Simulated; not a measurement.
# Mn2Br6Cs2, PBE: a self-consistent calculation at fixed positions

Program: an electronic-structure code (development build), plane waves with its own PAW datasets. The cell is strained, with displaced atoms. It was generated, and needn't be a real material.

## Input

Lengths are in Å, energies in eV and positions fractional. Keys for the starting density, mixing and convergence are left out.

```yaml
crystal:
  lattice:
    - [3.83042, 6.5988, 0.035375]
    - [-3.866622, 6.619702, 0.024547]
    - [0.009266, 0.029605, 6.648098]
  atoms:
    - { symbol: Mn, position: [0.997804, 0.979681, 0.958245] }
    - { symbol: Mn, position: [0.047855, 0.939782, 0.487849] }
    - { symbol: Br, position: [0.167695, 0.138828, 0.238126] }
    - { symbol: Br, position: [0.851109, 0.277357, 0.713766] }
    - { symbol: Br, position: [0.668226, 0.164592, 0.223947] }
    - { symbol: Br, position: [0.869063, 0.873954, 0.732625] }
    - { symbol: Br, position: [0.170126, 0.667749, 0.232504] }
    - { symbol: Br, position: [0.274667, 0.873448, 0.718112] }
    - { symbol: Cs, position: [0.276067, 0.346852, 0.756817] }
    - { symbol: Cs, position: [0.696258, 0.633787, 0.23725] }
kpoints:
  mp_grid: { grid: [3, 3, 3], shift: [0.0, 0.0, 0.0] }
magnetization:
  spin_polarized: false
scf:
  occupations: { method: fermi_dirac }
  lower_state_search: "off"
hamiltonian:
  pseudopotentials: { kind: paw }
  xc: pbe
basis:
  ecutwfc: 420
```

## Result

- Free energy: -35844.6863 eV per cell, -3584.4686 eV per atom (its zero depends on the PAW datasets)
- Energy extrapolated to zero smearing: -35844.4900 eV per cell
- Valence electrons: 90
- k-points at the start of the run: 14
- Spin: not polarised

Electrons near each atom are the smooth valence density's integral over a sphere (radii in Å: Mn 1.40, Br 1.40, Cs 1.40). The spheres may overlap, only waves up to 11 Å⁻¹ are summed, and the values aren't ionic charges.

| Atom | Electrons |
|---|---|
| Mn 1 | 14.50 |
| Mn 2 | 14.62 |
| Br 3 | 6.06 |
| Br 4 | 6.11 |
| Br 5 | 6.03 |
| Br 6 | 6.38 |
| Br 7 | 6.09 |
| Br 8 | 6.31 |
| Cs 9 | 6.68 |
| Cs 10 | 6.67 |

Long-wave Fourier components of the smooth valence density, as the integral over the cell of the density times exp(-iG·r), in electrons:

| h k l | d, Å | Re | Im |
|---|---|---|---|
| 0 1 0 | 6.667 | 29.0 | 4.24 |
| 0 0 1 | 6.648 | -0.66 | 2.18 |
| 1 0 0 | 6.636 | 32.8 | -6.08 |
| 1 1 0 | 6.609 | 30.3 | 3.31 |
| 1 0 1 | 4.713 | 2.40 | 10.1 |
| 0 1 1 | 4.713 | 2.08 | 2.07 |
| 1 1 1 | 4.708 | -4.37 | 6.16 |
| 0 1 -1 | 4.703 | -3.07 | -9.02 |
| 1 0 -1 | 4.680 | -4.09 | -2.68 |
| 1 1 -1 | 4.666 | 1.09 | -1.35 |
| 1 -1 0 | 3.849 | 21.7 | -9.61 |
| 1 2 0 | 3.833 | 24.1 | 8.93 |
| 2 1 0 | 3.815 | 24.1 | 1.51 |
| 1 -1 1 | 3.335 | -0.58 | 8.96 |

This state isn't known to be the ground state. Spin polarisation was switched off, and a magnetic state may lie much lower.
